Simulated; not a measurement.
# S3Bi2, r2SCAN: a self-consistent calculation at fixed positions

Program: an electronic-structure code (development build), plane waves with its own PAW datasets. The cell is a crystal's, with a point defect. It was generated, and needn't be a real material.

## Input

Lengths are in Å, energies in eV and positions fractional. Keys for the starting density, mixing and convergence are left out.

```yaml
crystal:
  lattice:
    - [0.83511, -3.892046, -0.01145]
    - [0.860371, -1.862167, -3.278801]
    - [8.416959, 3.818606, -0.10269]
  atoms:
    - { symbol: S, position: [0.418354, 0.755678, 0.627551] }
    - { symbol: Bi, position: [0.560038, 0.272118, 0.371221] }
    - { symbol: S, position: [0.952503, 0.085374, 0.997104] }
    - { symbol: Bi, position: [0.847078, 0.541242, 0.205601] }
    - { symbol: S, position: [0.214191, 0.396416, 0.810189] }
kpoints:
  mp_grid: { grid: [6, 6, 2], shift: [0.5, 0.0, 0.5] }
magnetization:
  spin_polarized: false
scf:
  occupations: { method: gaussian, width: 0.0209 }
  lower_state_search: "off"
hamiltonian:
  pseudopotentials: { kind: paw }
  xc: r2scan
basis:
  ecutwfc: 500
```

## Result

- Free energy: -27534.8871 eV per cell, -5506.9774 eV per atom (its zero depends on the PAW datasets)
- Energy extrapolated to zero smearing: -27534.8871 eV per cell
- Valence electrons: 48
- k-points at the start of the run: 36
- Spin: not polarised

Electrons near each atom are the smooth valence density's integral over a sphere (radii in Å: S 1.32, Bi 1.40). The spheres may overlap, only waves up to 11 Å⁻¹ are summed, and the values aren't ionic charges.

| Atom | Electrons |
|---|---|
| S 1 | 4.96 |
| Bi 2 | 13.14 |
| S 3 | 5.12 |
| Bi 4 | 13.18 |
| S 5 | 4.83 |

Long-wave Fourier components of the smooth valence density, as its integral over the cell times exp(-iG·r), in electrons:

| h k l | d, Å | Re | Im |
|---|---|---|---|
| 0 0 1 | 8.932 | -2.03 | -14.0 |
| 0 0 2 | 4.466 | -8.64 | 3.89 |
| 1 1 0 | 3.398 | -0.32 | 0.50 |
| 1 0 -1 | 3.378 | -1.01 | 0.72 |
| 1 1 -1 | 3.300 | -3.92 | -7.16 |
| 1 0 0 | 3.286 | -2.17 | 6.90 |
| 0 1 0 | 3.267 | -9.08 | -6.57 |
| 0 1 1 | 3.227 | -4.32 | 9.18 |
| 1 1 1 | 3.064 | -3.19 | -2.54 |
| 1 0 -2 | 3.047 | -2.30 | 4.00 |
| 0 0 3 | 2.977 | 2.32 | 0.98 |
| 0 1 -1 | 2.932 | 4.02 | -3.89 |
| 1 1 -2 | 2.862 | 20.4 | -2.27 |
| 1 0 1 | 2.855 | 20.6 | 0.42 |

This state isn't known to be the ground state.
